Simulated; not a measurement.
# Au4Sb8La4, a composed functional: a self-consistent calculation at fixed positions

Program: an electronic-structure code (development build), plane waves with its own PAW datasets. The cell is a slab in vacuum. It was generated, and needn't be a real material.

## Input

Lengths are in Å, energies in eV and positions fractional. Keys for the starting density, mixing and convergence are left out.

```yaml
crystal:
  lattice:
    - [10.345939, 0.0, 0.0]
    - [-0.104823, 4.425226, 0.0]
    - [0.0, 0.0, 23.54838142]
  atoms:
    - { symbol: Au, position: [0.011786, 0.755649, 0.45327021] }
    - { symbol: Au, position: [0.007459, 0.761116, 0.63490854] }
    - { symbol: Au, position: [0.005295, 0.255908, 0.36116408] }
    - { symbol: Au, position: [0.005648, 0.252337, 0.54536833] }
    - { symbol: Sb, position: [0.177232, 0.284333, 0.45595705] }
    - { symbol: Sb, position: [0.173934, 0.275572, 0.6359293] }
    - { symbol: Sb, position: [0.833262, 0.73989, 0.36461448] }
    - { symbol: Sb, position: [0.84312, 0.759647, 0.54344439] }
    - { symbol: La, position: [0.759197, 0.267231, 0.45359889] }
    - { symbol: La, position: [0.766457, 0.275714, 0.6332625] }
    - { symbol: La, position: [0.242803, 0.756125, 0.36095899] }
    - { symbol: La, position: [0.265221, 0.7584, 0.54214238] }
    - { symbol: Sb, position: [0.49438, 0.754914, 0.45394025] }
    - { symbol: Sb, position: [0.520537, 0.774608, 0.63904101] }
    - { symbol: Sb, position: [0.502915, 0.242234, 0.36156824] }
    - { symbol: Sb, position: [0.501383, 0.270724, 0.54352589] }
kpoints:
  mp_grid: { grid: [2, 4, 1], shift: [0.0, 0.5, 0.0] }
magnetization:
  spin_polarized: false
scf:
  occupations: { method: fermi_dirac, width: 0.0496 }
  lower_state_search: "off"
hamiltonian:
  pseudopotentials: { kind: paw }
  xc: { exchange: r2scan, correlation: pbe }
efield:
  axis: 3
  dipole_correction: true
  amplitude: -0.002
basis:
  ecutwfc: 500
```

## Result

- Free energy: -129699.7332 eV per cell, -8106.2333 eV per atom (its zero depends on the PAW datasets)
- Energy extrapolated to zero smearing: -129699.6980 eV per cell
- Valence electrons: 240
- k-points at the start of the run: 4
- Spin: not polarised

Electrons near each atom are the smooth valence density's integral over a sphere (radii in Å: Au 1.40, Sb 1.40, La 1.40). The spheres may overlap, only waves up to 11 Å⁻¹ are summed, and the values aren't ionic charges.

| Atom | Electrons |
|---|---|
| Au 1 | 18.01 |
| Au 2 | 17.89 |
| Au 3 | 17.85 |
| Au 4 | 18.02 |
| Sb 5 | 13.30 |
| Sb 6 | 13.11 |
| Sb 7 | 13.13 |
| Sb 8 | 13.33 |
| La 9 | 8.24 |
| La 10 | 8.17 |
| La 11 | 8.15 |
| La 12 | 8.27 |
| Sb 13 | 13.10 |
| Sb 14 | 13.02 |
| Sb 15 | 13.01 |
| Sb 16 | 13.09 |

Long-wave Fourier components of the smooth valence density, as the integral over the cell of the density times exp(-iG·r), in electrons:

| h k l | d, Å | Re | Im |
|---|---|---|---|
| 0 0 1 | 23.548 | -191 | -1.20 |
| 0 0 2 | 11.774 | 79.8 | 1.01 |
| 1 0 0 | 10.343 | 44.7 | -2.95 |
| 1 0 1 | 9.470 | -34.1 | 2.47 |
| 1 0 -1 | 9.470 | -37.6 | 2.90 |
| 0 0 3 | 7.849 | 19.9 | 0.34 |
| 1 0 2 | 7.771 | 13.9 | -2.56 |
| 1 0 -2 | 7.771 | 16.2 | -1.87 |
| 1 0 3 | 6.253 | 1.92 | 3.49 |
| 1 0 -3 | 6.253 | 7.13 | 0.61 |
| 0 0 4 | 5.887 | -53.1 | -1.30 |
| 2 0 0 | 5.171 | 57.5 | -3.68 |
| 1 0 4 | 5.116 | -3.96 | -4.21 |
| 1 0 -4 | 5.116 | -20.5 | -0.27 |

This state isn't known to be the ground state.
